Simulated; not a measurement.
# O3SiCa, PBEsol: a self-consistent calculation at fixed positions

Program: an electronic-structure code (development build), plane waves with its own PAW datasets. The cell is a known structure type with other elements put in, then strained and with its atoms displaced. It was generated, and needn't be a real material.

## Input

Lengths are in Å, energies in eV and positions fractional. Keys for the starting density, mixing and convergence are left out.

```yaml
crystal:
  lattice:
    - [3.920447, 0.035241, 0.080786]
    - [0.035241, 4.00888, -0.103285]
    - [0.080786, -0.103285, 4.02128]
  atoms:
    - { symbol: O, position: [0.503935, 0.503642, 0.997353] }
    - { symbol: O, position: [0.974767, 0.506739, 0.492635] }
    - { symbol: O, position: [0.514595, 0.017282, 0.493982] }
    - { symbol: Si, position: [0.501623, 0.498218, 0.493631] }
    - { symbol: Ca, position: [0.019032, 0.009977, 0.004615] }
kpoints:
  mp_grid: { grid: [5, 5, 5], shift: [0.5, 0.0, 0.0] }
magnetization:
  spin_polarized: false
scf:
  occupations: { method: fermi_dirac }
  lower_state_search: "off"
hamiltonian:
  pseudopotentials: { kind: paw }
  xc: pbesol
basis:
  ecutwfc: 420
```

## Result

- Free energy: -4102.0129 eV per cell, -820.4026 eV per atom (its zero depends on the PAW datasets)
- Energy extrapolated to zero smearing: -4102.0085 eV per cell
- Valence electrons: 32
- k-points at the start of the run: 63
- Spin: not polarised

Electrons near each atom are the smooth valence density's integral over a sphere (radii in Å: O 0.95, Si 1.40, Ca 1.40). The spheres may overlap, only waves up to 11 Å⁻¹ are summed, and the values aren't ionic charges.

| Atom | Electrons |
|---|---|
| O 1 | 5.61 |
| O 2 | 5.65 |
| O 3 | 5.62 |
| Si 4 | 3.91 |
| Ca 5 | 8.28 |

Long-wave Fourier components of the smooth valence density, as its integral over the cell times exp(-iG·r), in electrons:

| h k l | d, Å | Re | Im |
|---|---|---|---|
| 0 0 1 | 4.015 | 0.05 | -0.63 |
| 0 1 0 | 4.004 | 0.00 | -0.69 |
| 1 0 0 | 3.917 | -0.03 | 0.64 |
| 0 1 -1 | 2.912 | 1.75 | 0.24 |
| 1 0 1 | 2.864 | 1.68 | -1.89 |
| 1 1 0 | 2.828 | 1.63 | -0.81 |
| 1 -1 0 | 2.774 | 1.61 | -1.28 |
| 0 1 1 | 2.764 | 1.53 | -0.08 |
| 1 0 -1 | 2.748 | 1.48 | -1.37 |
| 1 -1 1 | 2.355 | 15.0 | 0.80 |
| 1 1 -1 | 2.319 | 14.7 | -1.48 |
| 1 1 1 | 2.304 | 14.6 | -1.02 |
| 1 -1 -1 | 2.215 | 14.1 | 0.33 |
| 0 0 2 | 2.007 | 12.6 | 0.40 |

This state isn't known to be the ground state.
